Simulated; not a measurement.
# V2O6Ca2, r2SCAN +U: a self-consistent calculation at fixed positions

Program: an electronic-structure code (development build), plane waves with its own PAW datasets. The cell is a known structure type with other elements put in, at an estimated volume. It was generated, and needn't be a real material.

## Input

Lengths are in Å, energies in eV and positions fractional. Keys for the starting density, mixing and convergence are left out.

```yaml
crystal:
  lattice:
    - [0.0, 3.98431812, 3.98431812]
    - [3.98431812, 0.0, 3.98431812]
    - [3.98431812, 3.98431812, 0.0]
  symmetry: { detect: false, time_reversal: true }
  atoms:
    - { symbol: V, position: [0.0, 0.0, 0.0], spin: 1.0 }
    - { symbol: V, position: [0.5, 0.5, 0.5], spin: 1.0 }
    - { symbol: O, position: [0.75, 0.25, 0.25] }
    - { symbol: O, position: [0.25, 0.75, 0.75] }
    - { symbol: O, position: [0.25, 0.75, 0.25] }
    - { symbol: O, position: [0.75, 0.25, 0.75] }
    - { symbol: O, position: [0.25, 0.25, 0.75] }
    - { symbol: O, position: [0.75, 0.75, 0.25] }
    - { symbol: Ca, position: [0.25, 0.25, 0.25] }
    - { symbol: Ca, position: [0.75, 0.75, 0.75] }
kpoints:
  mp_grid: { grid: [4, 4, 4], shift: [0.0, 0.0, 0.0] }
magnetization:
  spin_polarized: true
scf:
  occupations: { method: fermi_dirac, width: 0.0682 }
hamiltonian:
  pseudopotentials: { kind: paw }
  xc: r2scan
  hubbard:
    projectors: all-electron-ortho-atomic
    sites: [{ species: V, l: d, u_eff: 5.65 }]
basis:
  ecutwfc: 500
```

## Result

- Free energy: -12892.4849 eV per cell, -1289.2485 eV per atom (its zero depends on the PAW datasets)
- Energy extrapolated to zero smearing: -12892.4849 eV per cell
- Valence electrons: 82
- k-points at the start of the run: 36
- Spin: collinear
- Total spin moment of the cell: about 2.0 μB

Electrons near each atom are the smooth valence density's integral over a sphere (radii in Å: V 1.40, O 0.95, Ca 1.40). The spheres may overlap, only waves up to 11 Å⁻¹ are summed, and the values aren't ionic charges. The spin moments are the program's own, from other spheres that don't overlap.

| Atom | Electrons | Spin moment, μB |
|---|---|---|
| V 1 | 12.63 | 0.94 |
| V 2 | 12.63 | 0.94 |
| O 3 | 5.71 | -0.05 |
| O 4 | 5.71 | -0.05 |
| O 5 | 5.71 | -0.05 |
| O 6 | 5.71 | -0.05 |
| O 7 | 5.71 | -0.05 |
| O 8 | 5.71 | -0.05 |
| Ca 9 | 8.25 | 0.00 |
| Ca 10 | 8.25 | 0.00 |

Long-wave Fourier components of the smooth valence density, as its integral over the cell times exp(-iG·r), in electrons:

| h k l | d, Å | Re | Im |
|---|---|---|---|
| 0 1 1 | 3.984 | 15.9 | 0.00 |
| 1 0 1 | 3.984 | 15.9 | 0.00 |
| 1 1 0 | 3.984 | 15.9 | 0.00 |
| 0 1 -1 | 2.817 | 17.2 | 0.00 |
| 1 0 -1 | 2.817 | 17.1 | 0.00 |
| 1 1 2 | 2.817 | 17.1 | 0.00 |
| 1 -1 0 | 2.817 | 17.2 | 0.00 |
| 1 2 1 | 2.817 | 17.2 | 0.00 |
| 2 1 1 | 2.817 | 17.1 | 0.00 |
| 0 2 1 | 2.403 | 0.09 | 0.00 |
| 1 0 2 | 2.403 | -0.10 | 0.00 |
| 1 1 -1 | 2.403 | -0.08 | 0.00 |
| 1 2 2 | 2.403 | 0.10 | 0.00 |
| 1 -1 1 | 2.403 | -0.09 | 0.00 |

This state isn't known to be the ground state.
